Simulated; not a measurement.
# Yb2Br4, PBE: a self-consistent calculation at fixed positions

Program: an electronic-structure code (development build), plane waves with its own PAW datasets. The cell matches entry 1534245 of the Crystallography Open Database, at 1.005 times its volume per atom.

## Input

Lengths are in Å, energies in eV and positions fractional. Keys for the starting density, mixing and convergence are left out.

```yaml
crystal:
  lattice:
    - [6.64116, 0.0, 0.0]
    - [0.0, 6.941665, 0.0]
    - [0.0, 0.0, 4.377356]
  atoms:
    - { symbol: Yb, position: [0.0, 0.0, 0.0] }
    - { symbol: Yb, position: [0.5, 0.5, 0.5] }
    - { symbol: Br, position: [0.2636, 0.3417, 0.0] }
    - { symbol: Br, position: [0.7364, 0.6583, 0.0] }
    - { symbol: Br, position: [0.7636, 0.1583, 0.5] }
    - { symbol: Br, position: [0.2364, 0.8417, 0.5] }
kpoints:
  mp_grid: { grid: [3, 3, 4], shift: [0.5, 0.5, 0.5] }
magnetization:
  spin_polarized: false
scf:
  occupations: { method: fermi_dirac }
  lower_state_search: "off"
hamiltonian:
  pseudopotentials: { kind: paw }
  xc: pbe
basis:
  ecutwfc: 420
```

## Result

- Free energy: -38734.1392 eV per cell, -6455.6899 eV per atom (its zero depends on the PAW datasets)
- Energy extrapolated to zero smearing: -38734.1364 eV per cell
- Valence electrons: 76
- k-points at the start of the run: 8
- Spin: not polarised

Electrons near each atom are the smooth valence density's integral over a sphere (radii in Å: Yb 1.40, Br 1.40). The spheres may overlap, only waves up to 11 Å⁻¹ are summed, and the values aren't ionic charges.

| Atom | Electrons |
|---|---|
| Yb 1 | 22.05 |
| Yb 2 | 22.05 |
| Br 3 | 6.14 |
| Br 4 | 6.14 |
| Br 5 | 6.14 |
| Br 6 | 6.14 |

Long-wave Fourier components of the smooth valence density, as its integral over the cell times exp(-iG·r), in electrons:

| h k l | d, Å | Re | Im |
|---|---|---|---|
| 1 1 0 | 4.799 | 41.1 | 0.00 |
| 1 -1 0 | 4.799 | 41.1 | 0.00 |
| 0 1 1 | 3.703 | 28.0 | 0.00 |
| 0 1 -1 | 3.703 | 28.0 | 0.00 |
| 1 0 1 | 3.655 | 35.1 | 0.00 |
| 1 0 -1 | 3.655 | 35.1 | 0.00 |
| 0 2 0 | 3.471 | 29.8 | 0.00 |
| 2 0 0 | 3.321 | 21.5 | 0.00 |
| 1 1 1 | 3.234 | -11.0 | 0.00 |
| 1 1 -1 | 3.234 | -11.0 | 0.00 |
| 1 -1 1 | 3.234 | 11.0 | 0.00 |
| 1 -1 -1 | 3.234 | 11.0 | 0.00 |
| 1 2 0 | 3.076 | 11.0 | 0.00 |
| 1 -2 0 | 3.076 | -11.0 | 0.00 |

This state isn't known to be the ground state.
